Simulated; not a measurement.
# Zr2Os2Cl12, PBE: a self-consistent calculation at fixed positions

Program: an electronic-structure code (development build), plane waves with its own PAW datasets. The cell is a known structure type with other elements put in, then strained and with its atoms displaced. It was generated, and needn't be a real material.

## Input

Lengths are in Å, energies in eV and positions fractional. Keys for the starting density, mixing and convergence are left out.

```yaml
crystal:
  lattice:
    - [3.257647, 5.447301, 0.107757]
    - [-3.058204, 5.332152, 0.098957]
    - [0.016508, 0.223878, 12.094917]
  atoms:
    - { symbol: Zr, position: [0.666161, 0.66026, 0.749857] }
    - { symbol: Zr, position: [0.332514, 0.327654, 0.246277] }
    - { symbol: Os, position: [0.006115, 0.000116, 0.748721] }
    - { symbol: Os, position: [0.988961, 0.995876, 0.251088] }
    - { symbol: Cl, position: [0.330489, 0.965468, 0.625618] }
    - { symbol: Cl, position: [0.676128, 0.339385, 0.630149] }
    - { symbol: Cl, position: [0.990108, 0.687925, 0.624652] }
    - { symbol: Cl, position: [0.695341, 0.967529, 0.874865] }
    - { symbol: Cl, position: [0.978287, 0.323188, 0.87048] }
    - { symbol: Cl, position: [0.328673, 0.686167, 0.868764] }
    - { symbol: Cl, position: [0.670066, 0.020936, 0.372365] }
    - { symbol: Cl, position: [0.302329, 0.674066, 0.3694] }
    - { symbol: Cl, position: [0.018225, 0.297139, 0.36548] }
    - { symbol: Cl, position: [0.323499, 0.008364, 0.138142] }
    - { symbol: Cl, position: [0.018889, 0.676042, 0.13878] }
    - { symbol: Cl, position: [0.665815, 0.298369, 0.131026] }
kpoints:
  mp_grid: { grid: [3, 4, 2], shift: [0.5, 0.5, 0.5] }
magnetization:
  spin_polarized: false
scf:
  occupations: { method: fermi_dirac }
  lower_state_search: "off"
hamiltonian:
  pseudopotentials: { kind: paw }
  xc: pbe
basis:
  ecutwfc: 420
```

## Result

- Free energy: -44107.5101 eV per cell, -2756.7194 eV per atom (its zero depends on the PAW datasets)
- Energy extrapolated to zero smearing: -44107.5002 eV per cell
- Valence electrons: 140
- k-points at the start of the run: 12
- Spin: not polarised

Electrons near each atom are the smooth valence density's integral over a sphere (radii in Å: Zr 1.40, Os 1.40, Cl 1.28). The spheres may overlap, only waves up to 11 Å⁻¹ are summed, and the values aren't ionic charges.

| Atom | Electrons |
|---|---|
| Zr 1 | 9.91 |
| Zr 2 | 10.00 |
| Os 3 | 14.61 |
| Os 4 | 14.78 |
| Cl 5 | 6.25 |
| Cl 6 | 6.23 |
| Cl 7 | 6.21 |
| Cl 8 | 6.22 |
| Cl 9 | 6.25 |
| Cl 10 | 6.24 |
| Cl 11 | 6.26 |
| Cl 12 | 6.24 |
| Cl 13 | 6.27 |
| Cl 14 | 6.27 |
| Cl 15 | 6.32 |
| Cl 16 | 6.28 |

Long-wave Fourier components of the smooth valence density, as its integral over the cell times exp(-iG·r), in electrons:

| h k l | d, Å | Re | Im |
|---|---|---|---|
| 0 0 1 | 12.088 | -0.65 | -0.98 |
| 0 0 2 | 6.044 | -51.4 | -0.34 |
| 1 0 0 | 5.535 | 20.0 | 0.05 |
| 1 1 0 | 5.384 | 21.6 | 1.01 |
| 0 1 0 | 5.361 | 21.0 | 1.15 |
| 1 0 1 | 5.073 | -16.9 | 0.44 |
| 1 0 -1 | 4.993 | 15.8 | 1.01 |
| 1 1 1 | 4.989 | 19.0 | 1.67 |
| 0 1 1 | 4.932 | -17.7 | -2.40 |
| 0 1 -1 | 4.870 | 17.5 | 1.30 |
| 1 1 -1 | 4.851 | -20.5 | -0.78 |
| 1 0 2 | 4.125 | -16.7 | 1.88 |
| 1 1 2 | 4.098 | -14.6 | 0.17 |
| 0 1 2 | 4.045 | -14.6 | 0.67 |

This state isn't known to be the ground state.
